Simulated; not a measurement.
# MnGa, a composed functional: a self-consistent calculation at fixed positions

Program: an electronic-structure code (development build), plane waves with its own PAW datasets. The cell is a known structure type with other elements put in, then strained and with its atoms displaced. It was generated, and needn't be a real material.

## Input

Lengths are in Å, energies in eV and positions fractional. Keys for the starting density, mixing and convergence are left out.

```yaml
crystal:
  lattice:
    - [3.027869, -0.000588, -0.005162]
    - [-0.000588, 3.02622, -0.014011]
    - [-0.005162, -0.014011, 3.044323]
  atoms:
    - { symbol: Mn, position: [0.576577, 0.51204, 0.540733] }
    - { symbol: Ga, position: [0.944621, 0.972963, 0.009964] }
kpoints:
  mp_grid: { grid: [6, 6, 6], shift: [0.0, 0.0, 0.0] }
magnetization:
  spin_polarized: false
scf:
  occupations: { method: fermi_dirac }
  lower_state_search: "off"
hamiltonian:
  pseudopotentials: { kind: paw }
  xc: { exchange: r2scan, correlation: pbe }
basis:
  ecutwfc: 500
```

## Result

- Free energy: -7691.6658 eV per cell, -3845.8329 eV per atom (its zero depends on the PAW datasets)
- Energy extrapolated to zero smearing: -7691.5882 eV per cell
- Valence electrons: 28
- k-points at the start of the run: 112
- Spin: not polarised

Electrons near each atom are the smooth valence density's integral over a sphere (radii in Å: Mn 1.40, Ga 1.40). The spheres may overlap, only waves up to 11 Å⁻¹ are summed, and the values aren't ionic charges.

| Atom | Electrons |
|---|---|
| Mn 1 | 14.61 |
| Ga 2 | 12.37 |

Long-wave Fourier components of the smooth valence density, as the integral over the cell of the density times exp(-iG·r), in electrons:

| h k l | d, Å | Re | Im |
|---|---|---|---|
| 0 0 1 | 3.044 | -1.03 | 2.11 |
| 1 0 0 | 3.028 | -0.71 | 8.08 |
| 0 1 0 | 3.026 | -1.46 | 2.37 |
| 0 1 -1 | 2.156 | 15.0 | 3.13 |
| 1 0 -1 | 2.150 | 14.5 | 1.13 |
| 1 0 1 | 2.143 | 12.9 | -3.30 |
| 1 -1 0 | 2.141 | 14.5 | -1.86 |
| 1 1 0 | 2.140 | 13.1 | -0.59 |
| 0 1 1 | 2.136 | 14.7 | -1.80 |
| 1 1 -1 | 1.758 | -1.01 | 5.34 |
| 1 -1 1 | 1.755 | 1.05 | 4.70 |
| 1 -1 -1 | 1.748 | -0.37 | 2.44 |
| 1 1 1 | 1.743 | 1.12 | 7.38 |
| 0 0 2 | 1.522 | 10.1 | -3.29 |

This state isn't known to be the ground state. Spin polarisation was switched off, and a magnetic state may lie much lower.
